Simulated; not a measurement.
# Au3In6, a composed functional: a self-consistent calculation at fixed positions

Program: an electronic-structure code (development build), plane waves with its own PAW datasets. The cell is a slab in vacuum. It was generated, and needn't be a real material.

## Input

Lengths are in Å, energies in eV and positions fractional. Keys for the starting density, mixing and convergence are left out.

```yaml
crystal:
  lattice:
    - [6.605277, 0.0, 0.0]
    - [0.10059, 4.590207, 0.0]
    - [0.0, 0.0, 21.96197089]
  atoms:
    - { symbol: Au, position: [0.256587, 0.731221, 0.40354688] }
    - { symbol: Au, position: [0.746287, 0.260295, 0.51189991] }
    - { symbol: Au, position: [0.230035, 0.819863, 0.60774993] }
    - { symbol: In, position: [0.507536, 0.273213, 0.38703266] }
    - { symbol: In, position: [0.992246, 0.798514, 0.50121616] }
    - { symbol: In, position: [0.491022, 0.311248, 0.61023773] }
    - { symbol: In, position: [0.988969, 0.24153, 0.40031658] }
    - { symbol: In, position: [0.506781, 0.763135, 0.50335263] }
    - { symbol: In, position: [0.973332, 0.267678, 0.61296734] }
kpoints:
  mp_grid: { grid: [3, 4, 1], shift: [0.0, 0.5, 0.0] }
magnetization:
  spin_polarized: false
scf:
  occupations: { method: fermi_dirac, width: 0.0721 }
  lower_state_search: "off"
hamiltonian:
  pseudopotentials: { kind: paw }
  xc:
    exchange: { pbe: { weight: 1.0, kappa: 0.649, mu: 0.1272 } }
    correlation: pbesol
efield:
  axis: 3
  dipole_correction: true
basis:
  ecutwfc: 420
```

## Result

- Free energy: -72196.0150 eV per cell, -8021.7794 eV per atom (its zero depends on the PAW datasets)
- Energy extrapolated to zero smearing: -72195.9615 eV per cell
- Valence electrons: 135
- k-points at the start of the run: 6
- Spin: not polarised

Electrons near each atom are the smooth valence density's integral over a sphere (radii in Å: Au 1.40, In 1.40). The spheres may overlap, only waves up to 11 Å⁻¹ are summed, and the values aren't ionic charges.

| Atom | Electrons |
|---|---|
| Au 1 | 17.88 |
| Au 2 | 18.01 |
| Au 3 | 17.85 |
| In 4 | 11.37 |
| In 5 | 11.52 |
| In 6 | 11.40 |
| In 7 | 11.38 |
| In 8 | 11.48 |
| In 9 | 11.45 |

Long-wave Fourier components of the smooth valence density, as its integral over the cell times exp(-iG·r), in electrons:

| h k l | d, Å | Re | Im |
|---|---|---|---|
| 0 0 1 | 21.962 | -114 | 3.51 |
| 0 0 2 | 10.981 | 62.9 | -4.56 |
| 0 0 3 | 7.321 | -6.74 | 2.66 |
| 1 0 0 | 6.604 | 0.89 | -13.4 |
| 1 0 1 | 6.324 | -1.41 | 9.45 |
| 1 0 -1 | 6.324 | -0.63 | 4.79 |
| 1 0 2 | 5.659 | 3.06 | 5.82 |
| 1 0 -2 | 5.659 | -0.70 | 11.1 |
| 0 0 4 | 5.490 | -29.2 | 0.32 |
| 1 0 3 | 4.904 | -5.52 | -25.4 |
| 1 0 -3 | 4.904 | 3.78 | -26.4 |
| 0 1 0 | 4.590 | 1.78 | -5.57 |
| 0 1 1 | 4.493 | -1.09 | 5.12 |
| 0 1 -1 | 4.493 | -2.95 | -0.06 |

This state isn't known to be the ground state.
